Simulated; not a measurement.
# Cu4Gd4Ni8, r2SCAN: a self-consistent calculation at fixed positions

Program: an electronic-structure code (development build), plane waves with its own PAW datasets. The cell is a known structure type with other elements put in, at an estimated volume. It was generated, and needn't be a real material.

## Input

Lengths are in Å, energies in eV and positions fractional. Keys for the starting density, mixing and convergence are left out.

```yaml
crystal:
  lattice:
    - [5.905235, 0.0, 0.0]
    - [0.0, 6.474041, 0.0]
    - [-0.891721, 0.0, 6.128276]
  atoms:
    - { symbol: Cu, position: [0.40991, 0.15557, 0.4384] }
    - { symbol: Cu, position: [0.59009, 0.65557, 0.0616] }
    - { symbol: Cu, position: [0.59009, 0.84443, 0.5616] }
    - { symbol: Cu, position: [0.40991, 0.34443, 0.9384] }
    - { symbol: Gd, position: [0.80621, 0.05042, 0.19696] }
    - { symbol: Gd, position: [0.19379, 0.55042, 0.30304] }
    - { symbol: Gd, position: [0.19379, 0.94958, 0.80304] }
    - { symbol: Gd, position: [0.80621, 0.44958, 0.69696] }
    - { symbol: Ni, position: [0.4096, 0.6154, 0.7161] }
    - { symbol: Ni, position: [0.5904, 0.1154, 0.7839] }
    - { symbol: Ni, position: [0.5904, 0.3846, 0.2839] }
    - { symbol: Ni, position: [0.4096, 0.8846, 0.2161] }
    - { symbol: Ni, position: [0.0748, 0.2283, 0.4999] }
    - { symbol: Ni, position: [0.9252, 0.7283, 0.0001] }
    - { symbol: Ni, position: [0.9252, 0.7717, 0.5001] }
    - { symbol: Ni, position: [0.0748, 0.2717, 0.9999] }
kpoints:
  mp_grid: { grid: [3, 3, 3], shift: [0.5, 0.5, 0.0] }
magnetization:
  spin_polarized: false
scf:
  occupations: { method: fermi_dirac, width: 0.0126 }
  lower_state_search: standard
hamiltonian:
  pseudopotentials: { kind: paw }
  xc: r2scan
basis:
  ecutwfc: 500
```

## Result

- Free energy: -110631.5548 eV per cell, -6914.4722 eV per atom (its zero depends on the PAW datasets)
- Energy extrapolated to zero smearing: -110631.5488 eV per cell
- Valence electrons: 292
- k-points at the start of the run: 10
- Spin: not polarised

Electrons near each atom are the smooth valence density's integral over a sphere (radii in Å: Cu 1.40, Gd 1.40, Ni 1.38). The spheres may overlap, only waves up to 11 Å⁻¹ are summed, and the values aren't ionic charges.

| Atom | Electrons |
|---|---|
| Cu 1 | 19.31 |
| Cu 2 | 19.31 |
| Cu 3 | 19.31 |
| Cu 4 | 19.31 |
| Gd 5 | 16.26 |
| Gd 6 | 16.26 |
| Gd 7 | 16.26 |
| Gd 8 | 16.26 |
| Ni 9 | 18.01 |
| Ni 10 | 18.01 |
| Ni 11 | 18.01 |
| Ni 12 | 18.01 |
| Ni 13 | 17.93 |
| Ni 14 | 17.93 |
| Ni 15 | 17.93 |
| Ni 16 | 17.93 |

Long-wave Fourier components of the smooth valence density, as its integral over the cell times exp(-iG·r), in electrons:

| h k l | d, Å | Re | Im |
|---|---|---|---|
| 1 0 0 | 5.844 | -35.0 | 0.00 |
| 0 1 1 | 4.451 | -16.1 | 0.00 |
| 0 1 -1 | 4.451 | -16.1 | 0.00 |
| 1 1 0 | 4.338 | -19.4 | 0.00 |
| 1 -1 0 | 4.338 | 19.4 | 0.00 |
| 1 1 -1 | 3.734 | 6.76 | 0.00 |
| 1 -1 -1 | 3.734 | 6.76 | 0.00 |
| 1 1 1 | 3.375 | 26.5 | 0.00 |
| 1 -1 1 | 3.375 | 26.5 | 0.00 |
| 0 2 0 | 3.237 | -34.3 | 0.00 |
| 0 0 2 | 3.064 | 13.3 | 0.00 |
| 2 0 0 | 2.922 | 47.8 | 0.00 |
| 1 0 -2 | 2.890 | 10.1 | 0.00 |
| 0 2 1 | 2.862 | 9.22 | 0.00 |

This state isn't known to be the ground state.
